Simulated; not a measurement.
# Br4NiGa2, r2SCAN: a self-consistent calculation at fixed positions

Program: an electronic-structure code (development build), plane waves with its own PAW datasets. The cell is a known structure type with other elements put in, then strained and with its atoms displaced. It was generated, and needn't be a real material.

## Input

Lengths are in Å, energies in eV and positions fractional. Keys for the starting density, mixing and convergence are left out.

```yaml
crystal:
  lattice:
    - [6.745354, -0.020729, 0.055314]
    - [-0.020729, 6.935306, -0.242277]
    - [0.03217, -0.140906, 3.950072]
  atoms:
    - { symbol: Br, position: [0.273856, 0.215489, 0.955058] }
    - { symbol: Br, position: [0.776184, 0.256518, 0.978106] }
    - { symbol: Br, position: [0.82265, 0.761401, 0.958015] }
    - { symbol: Br, position: [0.207698, 0.773264, 0.963939] }
    - { symbol: Ni, position: [0.049762, 0.028171, 0.017189] }
    - { symbol: Ga, position: [0.500515, 0.007682, 0.524822] }
    - { symbol: Ga, position: [0.014756, 0.497065, 0.481343] }
kpoints:
  mp_grid: { grid: [3, 3, 5], shift: [0.0, 0.0, 0.0] }
magnetization:
  spin_polarized: false
scf:
  occupations: { method: fermi_dirac, width: 0.1355 }
  lower_state_search: "off"
hamiltonian:
  pseudopotentials: { kind: paw }
  xc: r2scan
basis:
  ecutwfc: 500
```

## Result

- Free energy: -24597.8474 eV per cell, -3513.9782 eV per atom (its zero depends on the PAW datasets)
- Energy extrapolated to zero smearing: -24597.8219 eV per cell
- Valence electrons: 72
- k-points at the start of the run: 23
- Spin: not polarised

Electrons near each atom are the smooth valence density's integral over a sphere (radii in Å: Br 1.40, Ni 1.38, Ga 1.40). The spheres may overlap, only waves up to 11 Å⁻¹ are summed, and the values aren't ionic charges.

| Atom | Electrons |
|---|---|
| Br 1 | 6.49 |
| Br 2 | 6.11 |
| Br 3 | 6.15 |
| Br 4 | 6.42 |
| Ni 5 | 18.32 |
| Ga 6 | 11.60 |
| Ga 7 | 11.58 |

Long-wave Fourier components of the smooth valence density, as its integral over the cell times exp(-iG·r), in electrons:

| h k l | d, Å | Re | Im |
|---|---|---|---|
| 0 1 0 | 6.922 | 19.0 | -3.68 |
| 1 0 0 | 6.745 | 20.2 | -6.59 |
| 1 -1 0 | 4.843 | -6.33 | -6.38 |
| 1 1 0 | 4.818 | -7.26 | -4.42 |
| 0 0 1 | 3.942 | 11.0 | 2.47 |
| 0 1 -1 | 3.534 | 16.2 | -3.45 |
| 0 2 0 | 3.461 | 19.0 | -5.18 |
| 1 0 1 | 3.428 | 15.9 | -7.15 |
| 1 0 -1 | 3.380 | 16.0 | -0.22 |
| 2 0 0 | 3.372 | 18.8 | -7.14 |
| 0 1 1 | 3.326 | 14.8 | -0.42 |
| 1 -1 1 | 3.153 | 32.5 | -6.87 |
| 1 1 -1 | 3.109 | 31.7 | -4.58 |
| 1 -2 0 | 3.086 | 12.7 | -2.28 |

This state isn't known to be the ground state.
